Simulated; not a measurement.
# Cu2Sc2GaHGeCa, r2SCAN: a self-consistent calculation at fixed positions

Program: an electronic-structure code (development build), plane waves with its own PAW datasets. The cell is a stack of two films. It was generated, and needn't be a real material.

## Input

Lengths are in Å, energies in eV and positions fractional. Keys for the starting density, mixing and convergence are left out.

```yaml
crystal:
  lattice:
    - [3.87207, 0.02707, -0.017271]
    - [1.91259, -3.398876, -0.017299]
    - [-0.049004, 0.028384, 10.916716]
  atoms:
    - { symbol: Cu, position: [0.783038, 0.529915, 0.180999] }
    - { symbol: Cu, position: [0.166559, 0.889416, 0.404771] }
    - { symbol: Sc, position: [0.168999, 0.830048, 0.065339] }
    - { symbol: Sc, position: [0.434395, 0.215335, 0.279343] }
    - { symbol: Ga, position: [0.080498, 0.139143, 0.900954] }
    - { symbol: H, position: [0.095092, 0.157765, 0.562905] }
    - { symbol: Ge, position: [0.792055, 0.755447, 0.827811] }
    - { symbol: Ca, position: [0.427352, 0.426956, 0.620514] }
kpoints:
  mp_grid: { grid: [5, 5, 2], shift: [0.0, 0.0, 0.5] }
magnetization:
  spin_polarized: false
scf:
  occupations: { method: fermi_dirac }
  lower_state_search: "off"
hamiltonian:
  pseudopotentials: { kind: paw }
  xc: r2scan
basis:
  ecutwfc: 500
```

## Result

- Free energy: -27472.3775 eV per cell, -3434.0472 eV per atom (its zero depends on the PAW datasets)
- Energy extrapolated to zero smearing: -27472.3035 eV per cell
- Valence electrons: 98
- k-points at the start of the run: 25
- Spin: not polarised

Electrons near each atom are the smooth valence density's integral over a sphere (radii in Å: Cu 1.40, Sc 1.40, Ga 1.40, H 0.66, Ge 1.40, Ca 1.40). The spheres may overlap, only waves up to 11 Å⁻¹ are summed, and the values aren't ionic charges.

| Atom | Electrons |
|---|---|
| Cu 1 | 18.84 |
| Cu 2 | 18.45 |
| Sc 3 | 9.93 |
| Sc 4 | 9.72 |
| Ga 5 | 12.71 |
| H 6 | 0.65 |
| Ge 7 | 13.21 |
| Ca 8 | 8.43 |

Long-wave Fourier components of the smooth valence density, as its integral over the cell times exp(-iG·r), in electrons:

| h k l | d, Å | Re | Im |
|---|---|---|---|
| 0 0 1 | 10.916 | 8.96 | -15.6 |
| 0 0 2 | 5.458 | -9.34 | 12.0 |
| 0 0 3 | 3.639 | -15.1 | 2.31 |
| 0 1 0 | 3.412 | 3.14 | 11.6 |
| 1 0 0 | 3.388 | 14.3 | -4.92 |
| 1 1 0 | 3.348 | 6.94 | -16.3 |
| 0 1 -1 | 3.262 | -5.68 | -3.52 |
| 0 1 1 | 3.252 | -3.02 | 5.68 |
| 1 0 -1 | 3.240 | 13.5 | 13.7 |
| 1 0 1 | 3.231 | 7.50 | 16.6 |
| 1 1 -1 | 3.210 | -2.59 | -4.69 |
| 1 1 1 | 3.191 | -23.2 | -17.8 |
| 0 1 -2 | 2.900 | 20.4 | -26.8 |
| 0 1 2 | 2.886 | 10.8 | 32.2 |

This state isn't known to be the ground state.
